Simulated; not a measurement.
# Se2Na2Cu2, r2SCAN: a self-consistent calculation at fixed positions

Program: an electronic-structure code (development build), plane waves with its own PAW datasets. The cell matches entry 7221370 of the Crystallography Open Database, at 1.036 times its volume per atom.

## Input

Lengths are in Å, energies in eV and positions fractional. Keys for the starting density, mixing and convergence are left out.

```yaml
crystal:
  lattice:
    - [4.14819034, 0.0, 0.0]
    - [0.0, 4.14819034, 0.0]
    - [0.0, 0.0, 6.90016051]
  atoms:
    - { symbol: Se, position: [0.25, 0.25, 0.723] }
    - { symbol: Se, position: [0.75, 0.75, 0.277] }
    - { symbol: Na, position: [0.25, 0.25, 0.151] }
    - { symbol: Na, position: [0.75, 0.75, 0.849] }
    - { symbol: Cu, position: [0.75, 0.25, 0.5] }
    - { symbol: Cu, position: [0.25, 0.75, 0.5] }
kpoints:
  mp_grid: { grid: [4, 4, 3], shift: [0.0, 0.0, 0.5] }
magnetization:
  spin_polarized: false
scf:
  occupations: { method: methfessel_paxton, width: 0.2777 }
  lower_state_search: "off"
hamiltonian:
  pseudopotentials: { kind: paw }
  xc: r2scan
basis:
  ecutwfc: 500
```

## Result

- Free energy: -27200.1403 eV per cell, -4533.3567 eV per atom (its zero depends on the PAW datasets)
- Energy extrapolated to zero smearing: -27200.1411 eV per cell
- Valence electrons: 88
- k-points at the start of the run: 12
- Spin: not polarised

Electrons near each atom are the smooth valence density's integral over a sphere (radii in Å: Se 1.40, Na 1.40, Cu 1.40). The spheres may overlap, only waves up to 11 Å⁻¹ are summed, and the values aren't ionic charges.

| Atom | Electrons |
|---|---|
| Se 1 | 15.19 |
| Se 2 | 15.19 |
| Na 3 | 8.30 |
| Na 4 | 8.30 |
| Cu 5 | 18.42 |
| Cu 6 | 18.42 |

Long-wave Fourier components of the smooth valence density, as its integral over the cell times exp(-iG·r), in electrons:

| h k l | d, Å | Re | Im |
|---|---|---|---|
| 0 0 1 | 6.900 | -31.3 | 0.00 |
| 0 1 1 | 3.555 | 12.3 | 0.00 |
| 0 1 -1 | 3.555 | -12.3 | 0.00 |
| 1 0 1 | 3.555 | 12.3 | 0.00 |
| 1 0 -1 | 3.555 | -12.3 | 0.00 |
| 0 0 2 | 3.450 | 3.84 | 0.00 |
| 1 1 0 | 2.933 | -5.76 | 0.00 |
| 1 -1 0 | 2.933 | 5.76 | 0.00 |
| 1 1 1 | 2.699 | -31.8 | 0.00 |
| 1 1 -1 | 2.699 | -31.8 | 0.00 |
| 1 -1 1 | 2.699 | 31.8 | 0.00 |
| 1 -1 -1 | 2.699 | 31.8 | 0.00 |
| 0 1 2 | 2.652 | -18.5 | 0.00 |
| 0 1 -2 | 2.652 | 18.5 | 0.00 |

This state isn't known to be the ground state.
